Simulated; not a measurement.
# Se4GaInAg, PBE0: a self-consistent calculation at fixed positions

Program: an electronic-structure code (development build), plane waves with its own PAW datasets. The cell is a known structure type with other elements put in, at an estimated volume. It was generated, and needn't be a real material.

## Input

Lengths are in Å, energies in eV and positions fractional. Keys for the starting density, mixing and convergence are left out.

```yaml
crystal:
  lattice:
    - [3.983585, 0.0, 0.0]
    - [-1.991792, 3.449886, 0.0]
    - [0.0, 0.0, 12.947922]
  atoms:
    - { symbol: Se, position: [0.0, 0.0, 0.342] }
    - { symbol: Se, position: [0.3333, 0.6667, 0.102] }
    - { symbol: Ga, position: [0.3333, 0.6667, 0.286] }
    - { symbol: In, position: [0.3333, 0.6667, 0.804] }
    - { symbol: Ag, position: [0.0, 0.0, 0.537] }
    - { symbol: Se, position: [0.6667, 0.3333, 0.923] }
    - { symbol: Se, position: [0.3333, 0.6667, 0.611] }
kpoints:
  mp_grid: { grid: [3, 3, 1], shift: [0, 0, 0] }
magnetization:
  spin_polarized: false
scf:
  occupations: { method: fermi_dirac, width: 0.0196 }
hamiltonian:
  pseudopotentials: { kind: paw }
  xc: pbe0
basis:
  ecutwfc: 420
```

## Result

The hybrid ran on the mesh above. Its free energy and density were then corrected to a 5×5×2 mesh, by adding the change that a PBE run showed between the two meshes.

- Free energy: -38860.4965 eV per cell, -5551.4995 eV per atom (its zero depends on the PAW datasets)
- Valence electrons: 109
- k-points at the start of the run: 4
- Spin: not polarised

Electrons near each atom are the smooth valence density's integral over a sphere (radii in Å: Se 1.40, Ga 1.40, In 1.40, Ag 1.40). The spheres may overlap, only waves up to 11 Å⁻¹ are summed, and the values aren't ionic charges.

| Atom | Electrons |
|---|---|
| Se 1 | 15.20 |
| Se 2 | 14.75 |
| Ga 3 | 12.10 |
| In 4 | 11.38 |
| Ag 5 | 18.29 |
| Se 6 | 14.86 |
| Se 7 | 15.20 |

Long-wave Fourier components of the smooth valence density, as its integral over the cell times exp(-iG·r), in electrons:

| h k l | d, Å | Re | Im |
|---|---|---|---|
| 0 0 1 | 12.948 | -10.8 | -1.37 |
| 0 0 2 | 6.474 | 5.31 | 1.17 |
| 0 0 3 | 4.316 | 2.83 | 23.0 |
| 0 1 0 | 3.450 | -1.00 | 25.8 |
| 1 0 0 | 3.450 | -1.00 | -25.8 |
| 1 -1 0 | 3.450 | -1.04 | 25.8 |
| 0 1 1 | 3.334 | -19.6 | -16.9 |
| 0 1 -1 | 3.334 | -30.7 | 0.81 |
| 1 0 1 | 3.334 | -30.7 | -0.81 |
| 1 0 -1 | 3.334 | -19.6 | 16.9 |
| 1 -1 1 | 3.334 | -19.5 | -16.9 |
| 1 -1 -1 | 3.334 | -30.8 | 0.82 |
| 0 0 4 | 3.237 | -16.8 | -33.6 |
| 0 1 2 | 3.045 | 27.2 | -7.19 |

This state isn't known to be the ground state.
